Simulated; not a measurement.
# B4Rh4, HSE06: a self-consistent calculation at fixed positions

Program: an electronic-structure code (development build), plane waves with its own PAW datasets. The cell is a known structure type with other elements put in, then strained and with its atoms displaced. It was generated, and needn't be a real material.

## Input

Lengths are in Å, energies in eV and positions fractional. Keys for the starting density, mixing and convergence are left out.

```yaml
crystal:
  lattice:
    - [4.934568, -0.000524, -0.013207]
    - [-0.000317, 2.978684, 0.007035]
    - [-0.014468, 0.012767, 5.396426]
  atoms:
    - { symbol: B, position: [0.170751, 0.251674, 0.582674] }
    - { symbol: B, position: [0.319227, 0.737285, 0.067516] }
    - { symbol: B, position: [0.682332, 0.237266, 0.936502] }
    - { symbol: B, position: [0.829916, 0.762064, 0.428481] }
    - { symbol: Rh, position: [0.013739, 0.277796, 0.196204] }
    - { symbol: Rh, position: [0.500095, 0.774165, 0.697938] }
    - { symbol: Rh, position: [0.500509, 0.267503, 0.316348] }
    - { symbol: Rh, position: [0.991066, 0.722759, 0.809658] }
kpoints:
  mp_grid: { grid: [3, 4, 2], shift: [0, 0, 0] }
magnetization:
  spin_polarized: false
scf:
  occupations: { method: fermi_dirac, width: 0.0361 }
hamiltonian:
  pseudopotentials: { kind: paw }
  xc: hse06
basis:
  ecutwfc: 420
```

## Result

The hybrid ran on the mesh above. Its free energy and density were then corrected to a 4×6×4 mesh, by adding the change that a PBE run showed between the two meshes.

- Free energy: -26242.5735 eV per cell, -3280.3217 eV per atom (its zero depends on the PAW datasets)
- Valence electrons: 80
- k-points at the start of the run: 14
- Spin: not polarised

Electrons near each atom are the smooth valence density's integral over a sphere (radii in Å: B 1.15, Rh 1.40). The spheres may overlap, only waves up to 11 Å⁻¹ are summed, and the values aren't ionic charges.

| Atom | Electrons |
|---|---|
| B 1 | 3.02 |
| B 2 | 3.03 |
| B 3 | 3.01 |
| B 4 | 2.98 |
| Rh 5 | 17.08 |
| Rh 6 | 17.03 |
| Rh 7 | 16.98 |
| Rh 8 | 17.12 |

Long-wave Fourier components of the smooth valence density, as its integral over the cell times exp(-iG·r), in electrons:

| h k l | d, Å | Re | Im |
|---|---|---|---|
| 0 0 1 | 5.396 | -0.27 | 0.38 |
| 1 0 0 | 4.934 | 0.21 | -0.37 |
| 1 0 -1 | 3.651 | 16.1 | 0.32 |
| 1 0 1 | 3.632 | 13.2 | -0.60 |
| 0 1 0 | 2.979 | -3.16 | -0.05 |
| 0 0 2 | 2.698 | -26.3 | 1.71 |
| 0 1 1 | 2.613 | -34.2 | 3.49 |
| 0 1 -1 | 2.603 | 31.6 | -1.31 |
| 1 -1 0 | 2.550 | -2.33 | 0.21 |
| 1 1 0 | 2.550 | -4.72 | 0.34 |
| 2 0 0 | 2.467 | 32.8 | -0.59 |
| 1 0 -2 | 2.373 | 2.48 | 0.96 |
| 1 0 2 | 2.362 | -3.20 | -0.36 |
| 1 -1 -1 | 2.312 | -3.03 | 2.66 |

This state isn't known to be the ground state.
